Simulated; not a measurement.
# Zn2Ti2, PBE +U with spin-orbit coupling: a self-consistent calculation at fixed positions

Program: an electronic-structure code (development build), plane waves with its own PAW datasets. The cell is a known structure type with other elements put in, at an estimated volume. It was generated, and needn't be a real material.

## Input

Lengths are in Å, energies in eV and positions fractional. Keys for the starting density, mixing and convergence are left out.

```yaml
crystal:
  lattice:
    - [4.023717, 0.0, 0.0]
    - [0.0, 4.023717, 0.0]
    - [0.0, 0.0, 3.858551]
  atoms:
    - { symbol: Zn, position: [0.0, 0.5, 0.5] }
    - { symbol: Zn, position: [0.5, 0.0, 0.5] }
    - { symbol: Ti, position: [0.0, 0.0, 0.0] }
    - { symbol: Ti, position: [0.5, 0.5, 0.0] }
kpoints:
  mp_grid: { grid: [5, 5, 5], shift: [0.5, 0.5, 0.5] }
magnetization:
  noncollinear: true
  spin_orbit: true
scf:
  occupations: { method: fermi_dirac }
hamiltonian:
  pseudopotentials: { kind: paw_fr }
  xc: pbe
  hubbard:
    projectors: all-electron-ortho-atomic
    sites: [{ species: Zn, l: d, u: 6.7, j: 0.82 }]
basis:
  ecutwfc: 420
```

## Result

- Free energy: -11638.1962 eV per cell, -2909.5491 eV per atom (its zero depends on the PAW datasets)
- Energy extrapolated to zero smearing: -11638.1130 eV per cell
- Valence electrons: 48
- k-points at the start of the run: 18
- Spin: spinor wavefunctions, with every site's spin moment under 0.01 μB

Electrons near each atom are the smooth valence density's integral over a sphere (radii in Å: Zn 1.40, Ti 1.40). The spheres may overlap, only waves up to 11 Å⁻¹ are summed, and the values aren't ionic charges.

| Atom | Electrons |
|---|---|
| Zn 1 | 11.47 |
| Zn 2 | 11.47 |
| Ti 3 | 10.88 |
| Ti 4 | 10.88 |

Eigenvalues of the Hubbard occupation matrices (spin and orbital together):

- Zn 1 3d: 0.99 0.99 0.99 0.99 1.00 1.00 1.00 1.00 1.00 1.00
- Zn 2 3d: 0.99 0.99 0.99 0.99 1.00 1.00 1.00 1.00 1.00 1.00

Long-wave Fourier components of the smooth valence density, as the integral over the cell of the density times exp(-iG·r), in electrons:

| h k l | d, Å | Re | Im |
|---|---|---|---|
| 0 0 1 | 3.859 | -1.71 | 0.00 |
| 1 1 0 | 2.845 | -2.60 | 0.00 |
| 1 -1 0 | 2.845 | -2.60 | 0.00 |
| 1 1 1 | 2.290 | 25.4 | 0.00 |
| 1 1 -1 | 2.290 | 25.4 | 0.00 |
| 1 -1 1 | 2.290 | 25.4 | 0.00 |
| 1 -1 -1 | 2.290 | 25.4 | 0.00 |
| 0 2 0 | 2.012 | 22.4 | 0.00 |
| 2 0 0 | 2.012 | 22.4 | 0.00 |
| 0 0 2 | 1.929 | 21.7 | 0.00 |
| 0 2 1 | 1.784 | -3.19 | 0.00 |
| 0 2 -1 | 1.784 | -3.19 | 0.00 |
| 2 0 1 | 1.784 | -3.19 | 0.00 |
| 2 0 -1 | 1.784 | -3.19 | 0.00 |

A later search on this cell and these settings reached a state 1.7 meV per atom lower, so the state above isn't the ground state.
